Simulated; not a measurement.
# Sb2Au2Na4, PBE: a self-consistent calculation at fixed positions

Program: an electronic-structure code (development build), plane waves with its own PAW datasets. The cell is strained, with displaced atoms. It was generated, and needn't be a real material.

## Input

Lengths are in Å, energies in eV and positions fractional. Keys for the starting density, mixing and convergence are left out.

```yaml
crystal:
  lattice:
    - [4.596923, 3.802307, -0.001081]
    - [4.578966, -3.780273, -0.147571]
    - [0.093574, -0.113151, -5.857752]
  atoms:
    - { symbol: Sb, position: [0.158379, 0.856677, 0.751925] }
    - { symbol: Sb, position: [0.864954, 0.206509, 0.201179] }
    - { symbol: Au, position: [0.503228, 0.463367, 0.958303] }
    - { symbol: Au, position: [0.527313, 0.464012, 0.482441] }
    - { symbol: Na, position: [0.641066, 0.033349, 0.802129] }
    - { symbol: Na, position: [0.334737, 0.024328, 0.328345] }
    - { symbol: Na, position: [0.953659, 0.659406, 0.196374] }
    - { symbol: Na, position: [0.973156, 0.345673, 0.71623] }
kpoints:
  mp_grid: { grid: [3, 3, 3], shift: [0.5, 0.5, 0.0] }
magnetization:
  spin_polarized: false
scf:
  occupations: { method: fermi_dirac }
  lower_state_search: "off"
hamiltonian:
  pseudopotentials: { kind: paw }
  xc: pbe
basis:
  ecutwfc: 420
```

## Result

- Free energy: -45215.2669 eV per cell, -5651.9084 eV per atom (its zero depends on the PAW datasets)
- Energy extrapolated to zero smearing: -45215.2428 eV per cell
- Valence electrons: 104
- k-points at the start of the run: 14
- Spin: not polarised

Electrons near each atom are the smooth valence density's integral over a sphere (radii in Å: Sb 1.40, Au 1.40, Na 1.40). The spheres may overlap, only waves up to 11 Å⁻¹ are summed, and the values aren't ionic charges.

| Atom | Electrons |
|---|---|
| Sb 1 | 13.09 |
| Sb 2 | 13.17 |
| Au 3 | 17.78 |
| Au 4 | 17.75 |
| Na 5 | 8.36 |
| Na 6 | 8.30 |
| Na 7 | 8.31 |
| Na 8 | 8.35 |

Long-wave Fourier components of the smooth valence density, as the integral over the cell of the density times exp(-iG·r), in electrons:

| h k l | d, Å | Re | Im |
|---|---|---|---|
| 1 0 0 | 5.859 | -11.0 | 4.98 |
| 0 0 1 | 5.852 | 3.32 | 3.94 |
| 0 1 0 | 5.826 | -14.0 | -12.6 |
| 1 1 0 | 4.586 | 35.2 | -3.21 |
| 0 1 1 | 4.237 | -6.41 | 2.33 |
| 1 0 -1 | 4.160 | -3.64 | 9.41 |
| 1 0 1 | 4.121 | 10.8 | 1.65 |
| 0 1 -1 | 4.029 | 5.69 | -1.69 |
| 1 -1 0 | 3.789 | 1.81 | -14.1 |
| 1 1 1 | 3.668 | -1.91 | 14.7 |
| 1 1 -1 | 3.554 | 6.11 | 1.82 |
| 1 -1 -1 | 3.238 | 2.20 | 7.26 |
| 1 -1 1 | 3.126 | -5.44 | 3.19 |
| 2 0 0 | 2.929 | 24.8 | 1.47 |

This state isn't known to be the ground state.
